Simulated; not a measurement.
# F6PdHg, revPBE +U: a self-consistent calculation at fixed positions

Program: an electronic-structure code (development build), plane waves with its own PAW datasets. The cell is a known structure type with other elements put in, at an estimated volume. It was generated, and needn't be a real material.

## Input

Lengths are in Å, energies in eV and positions fractional. Keys for the starting density, mixing and convergence are left out.

```yaml
crystal:
  lattice:
    - [5.176847, 0.0, 0.0]
    - [-2.588424, 4.483283, 0.0]
    - [0.0, -2.988852, 4.800294]
  atoms:
    - { symbol: F, position: [0.2385, 0.857, 0.7855] }
    - { symbol: F, position: [0.9285, 0.167, 0.7855] }
    - { symbol: F, position: [0.6185, 0.547, 0.7855] }
    - { symbol: F, position: [0.7615, 0.143, 0.2145] }
    - { symbol: F, position: [0.0715, 0.833, 0.2145] }
    - { symbol: F, position: [0.3815, 0.453, 0.2145] }
    - { symbol: Pd, position: [0.0, 0.0, 0.0] }
    - { symbol: Hg, position: [0.5, 0.0, 0.5] }
kpoints:
  mp_grid: { grid: [4, 5, 4], shift: [0.5, 0.5, 0.0] }
magnetization:
  spin_polarized: true
scf:
  occupations: { method: fermi_dirac }
hamiltonian:
  pseudopotentials: { kind: paw }
  xc: revpbe
  hubbard:
    projectors: all-electron-ortho-atomic
    sites: [{ species: Pd, l: d, u: 1.63, j: 0.74 }]
    double_counting: amf
basis:
  ecutwfc: 420
```

## Result

- Free energy: -25655.4871 eV per cell, -3206.9359 eV per atom (its zero depends on the PAW datasets)
- Energy extrapolated to zero smearing: -25655.4870 eV per cell
- Valence electrons: 80
- k-points at the start of the run: 40
- Spin: collinear, with every site's spin moment under 0.01 μB

Electrons near each atom are the smooth valence density's integral over a sphere (radii in Å: F 0.96, Pd 1.40, Hg 1.40). The spheres may overlap, only waves up to 11 Å⁻¹ are summed, and the values aren't ionic charges.

| Atom | Electrons |
|---|---|
| F 1 | 6.70 |
| F 2 | 6.70 |
| F 3 | 6.70 |
| F 4 | 6.70 |
| F 5 | 6.70 |
| F 6 | 6.70 |
| Pd 7 | 18.19 |
| Hg 8 | 18.39 |

Eigenvalues of the Hubbard occupation matrices (spin up; spin down):

- Pd 7 4d: 0.49 0.49 0.98 0.98 0.98; 0.49 0.49 0.98 0.98 0.98

Long-wave Fourier components of the smooth valence density, as its integral over the cell times exp(-iG·r), in electrons:

| h k l | d, Å | Re | Im |
|---|---|---|---|
| 0 0 1 | 4.800 | 6.92 | 0.00 |
| 0 1 -1 | 4.281 | 1.43 | 0.00 |
| 1 0 0 | 4.281 | 1.43 | 0.00 |
| 1 -1 0 | 4.281 | 1.43 | 0.00 |
| 0 1 0 | 3.806 | 29.6 | 0.00 |
| 1 0 -1 | 3.806 | 29.6 | 0.00 |
| 1 -1 1 | 3.806 | 29.6 | 0.00 |
| 0 1 -2 | 2.807 | 21.9 | 0.00 |
| 1 0 1 | 2.807 | 21.9 | 0.00 |
| 1 -1 -1 | 2.807 | 21.9 | 0.00 |
| 2 -1 0 | 2.588 | 6.41 | 0.00 |
| 1 1 -1 | 2.588 | 6.41 | 0.00 |
| 1 -2 1 | 2.588 | 6.41 | 0.00 |
| 1 -1 2 | 2.423 | -2.50 | 0.00 |

This state isn't known to be the ground state.
